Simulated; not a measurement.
# K4P4F2V2, PBE +U: a self-consistent calculation at fixed positions

Program: an electronic-structure code (development build), plane waves with its own PAW datasets. The cell is disordered. It was generated, and needn't be a real material.

## Input

Lengths are in Å, energies in eV and positions fractional. Keys for the starting density, mixing and convergence are left out.

```yaml
crystal:
  lattice:
    - [6.954778, 0.281389, 0.493146]
    - [-1.164909, 6.4218, -0.253875]
    - [0.187996, -0.24873, 6.95923]
  atoms:
    - { symbol: K, position: [0.747819, 0.61044, 0.972449] }
    - { symbol: K, position: [0.753138, 0.222025, 0.56378] }
    - { symbol: K, position: [0.157382, 0.019707, 0.01986] }
    - { symbol: K, position: [0.30234, 0.372741, 0.420921] }
    - { symbol: P, position: [0.500867, 0.866222, 0.772805] }
    - { symbol: P, position: [0.620267, 0.039446, 0.075742] }
    - { symbol: P, position: [0.391369, 0.815505, 0.28316] }
    - { symbol: P, position: [0.109313, 0.411933, 0.829069] }
    - { symbol: F, position: [0.385398, 0.391358, 0.959741] }
    - { symbol: F, position: [0.310561, 0.653805, 0.947352] }
    - { symbol: V, position: [0.10493, 0.79797, 0.579913], spin: 2.0 }
    - { symbol: V, position: [0.702099, 0.711464, 0.450068], spin: 2.0 }
kpoints:
  mp_grid: { grid: [3, 3, 3], shift: [0.0, 0.5, 0.0] }
magnetization:
  spin_polarized: true
scf:
  occupations: { method: gaussian, width: 0.0279 }
  lower_state_search: "off"
hamiltonian:
  pseudopotentials: { kind: paw }
  xc: pbe
  hubbard:
    projectors: all-electron-ortho-atomic
    sites: [{ species: V, l: d, u_eff: 2.7 }]
basis:
  ecutwfc: 420
```

## Result

- Free energy: -16605.6288 eV per cell, -1383.8024 eV per atom (its zero depends on the PAW datasets)
- Energy extrapolated to zero smearing: -16605.6273 eV per cell
- Valence electrons: 96
- k-points at the start of the run: 14
- Spin: collinear
- Total spin moment of the cell: about 6.7 μB

Electrons near each atom are the smooth valence density's integral over a sphere (radii in Å: K 1.40, P 1.39, F 0.96, V 1.40). The spheres may overlap, only waves up to 11 Å⁻¹ are summed, and the values aren't ionic charges. The spin moments are the program's own, from other spheres that don't overlap.

| Atom | Electrons | Spin moment, μB |
|---|---|---|
| K 1 | 7.90 | 0.00 |
| K 2 | 7.85 | 0.02 |
| K 3 | 7.90 | 0.00 |
| K 4 | 7.87 | 0.02 |
| P 5 | 4.23 | -0.13 |
| P 6 | 4.21 | -0.09 |
| P 7 | 4.27 | -0.16 |
| P 8 | 4.12 | -0.10 |
| F 9 | 6.65 | -0.04 |
| F 10 | 6.64 | -0.04 |
| V 11 | 11.65 | 2.97 |
| V 12 | 11.78 | 3.04 |

Long-wave Fourier components of the smooth valence density, as its integral over the cell times exp(-iG·r), in electrons:

| h k l | d, Å | Re | Im |
|---|---|---|---|
| 0 0 1 | 6.919 | -1.65 | 7.45 |
| 1 0 0 | 6.883 | -7.26 | -7.43 |
| 0 1 0 | 6.452 | -5.82 | 18.1 |
| 1 0 1 | 5.104 | -4.33 | -5.12 |
| 1 -1 0 | 5.059 | 8.86 | -0.91 |
| 0 1 -1 | 4.883 | -1.24 | -3.55 |
| 1 0 -1 | 4.682 | -9.06 | -17.9 |
| 0 1 1 | 4.570 | -3.62 | -8.01 |
| 1 1 0 | 4.420 | 2.72 | 1.80 |
| 1 -1 1 | 4.328 | 4.16 | -6.18 |
| 1 -1 -1 | 3.876 | 1.27 | 10.0 |
| 1 1 1 | 3.742 | -2.89 | 0.56 |
| 1 1 -1 | 3.708 | 4.07 | -12.8 |
| 0 0 2 | 3.459 | 35.8 | 6.61 |

This state isn't known to be the ground state.
